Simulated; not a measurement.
# Br4Si2H8C2, PBE: a self-consistent calculation at fixed positions

Program: an electronic-structure code (development build), plane waves with its own PAW datasets. The cell is a known structure type with other elements put in, then strained and with its atoms displaced. It was generated, and needn't be a real material.

## Input

Lengths are in Å, energies in eV and positions fractional. Keys for the starting density, mixing and convergence are left out.

```yaml
crystal:
  lattice:
    - [5.856283, -0.006651, 0.031314]
    - [-2.831458, 5.709094, 0.001419]
    - [-0.808309, -2.606531, 7.507961]
  atoms:
    - { symbol: Br, position: [0.971724, 0.862444, 0.14969] }
    - { symbol: Br, position: [0.03241, 0.168253, 0.846224] }
    - { symbol: Br, position: [0.479838, 0.677697, 0.331087] }
    - { symbol: Br, position: [0.552747, 0.327091, 0.669938] }
    - { symbol: Si, position: [0.796821, 0.623407, 0.310825] }
    - { symbol: Si, position: [0.223897, 0.372728, 0.705942] }
    - { symbol: H, position: [0.949684, 0.730849, 0.468757] }
    - { symbol: H, position: [0.056538, 0.27574, 0.522231] }
    - { symbol: C, position: [0.652297, 0.262703, 0.18318] }
    - { symbol: C, position: [0.34505, 0.706235, 0.812338] }
    - { symbol: H, position: [0.565364, 0.254335, 0.069389] }
    - { symbol: H, position: [0.484332, 0.765618, 0.94275] }
    - { symbol: H, position: [0.559995, 0.179876, 0.262095] }
    - { symbol: H, position: [0.387717, 0.804661, 0.730951] }
    - { symbol: H, position: [0.84928, 0.281035, 0.159021] }
    - { symbol: H, position: [0.141199, 0.718185, 0.838313] }
kpoints:
  mp_grid: { grid: [4, 4, 3], shift: [0.5, 0.0, 0.5] }
magnetization:
  spin_polarized: false
scf:
  occupations: { method: fermi_dirac }
  lower_state_search: "off"
hamiltonian:
  pseudopotentials: { kind: paw }
  xc: pbe
basis:
  ecutwfc: 420
```

## Result

- Free energy: -13035.7191 eV per cell, -814.7324 eV per atom (its zero depends on the PAW datasets)
- Energy extrapolated to zero smearing: -13035.7191 eV per cell
- Valence electrons: 52
- k-points at the start of the run: 24
- Spin: not polarised

Electrons near each atom are the smooth valence density's integral over a sphere (radii in Å: Br 1.40, Si 1.40, H 0.66, C 1.06). The spheres may overlap, only waves up to 11 Å⁻¹ are summed, and the values aren't ionic charges.

| Atom | Electrons |
|---|---|
| Br 1 | 6.19 |
| Br 2 | 6.37 |
| Br 3 | 6.31 |
| Br 4 | 6.26 |
| Si 5 | 4.40 |
| Si 6 | 4.70 |
| H 7 | 0.85 |
| H 8 | 0.73 |
| C 9 | 4.63 |
| C 10 | 4.47 |
| H 11 | 1.03 |
| H 12 | 0.82 |
| H 13 | 1.02 |
| H 14 | 1.01 |
| H 15 | 0.80 |
| H 16 | 0.69 |

Long-wave Fourier components of the smooth valence density, as its integral over the cell times exp(-iG·r), in electrons:

| h k l | d, Å | Re | Im |
|---|---|---|---|
| 0 0 1 | 7.520 | 2.62 | 0.14 |
| 0 1 0 | 5.396 | -3.48 | -0.64 |
| 0 1 -1 | 5.270 | -2.58 | 0.92 |
| 1 -1 0 | 5.164 | 4.75 | 0.50 |
| 1 0 0 | 5.094 | -3.03 | 0.79 |
| 1 0 -1 | 4.776 | -5.05 | -0.50 |
| 1 -1 1 | 4.404 | -7.33 | 0.10 |
| 1 -1 -1 | 4.123 | 4.56 | 1.04 |
| 0 1 1 | 3.833 | 10.6 | -1.67 |
| 1 0 1 | 3.818 | 13.9 | -0.06 |
| 0 0 2 | 3.760 | -13.1 | 0.01 |
| 0 1 -2 | 3.700 | 10.3 | 1.58 |
| 1 0 -2 | 3.440 | -0.88 | 0.04 |
| 1 1 -1 | 3.202 | 1.03 | 0.01 |

This state isn't known to be the ground state.
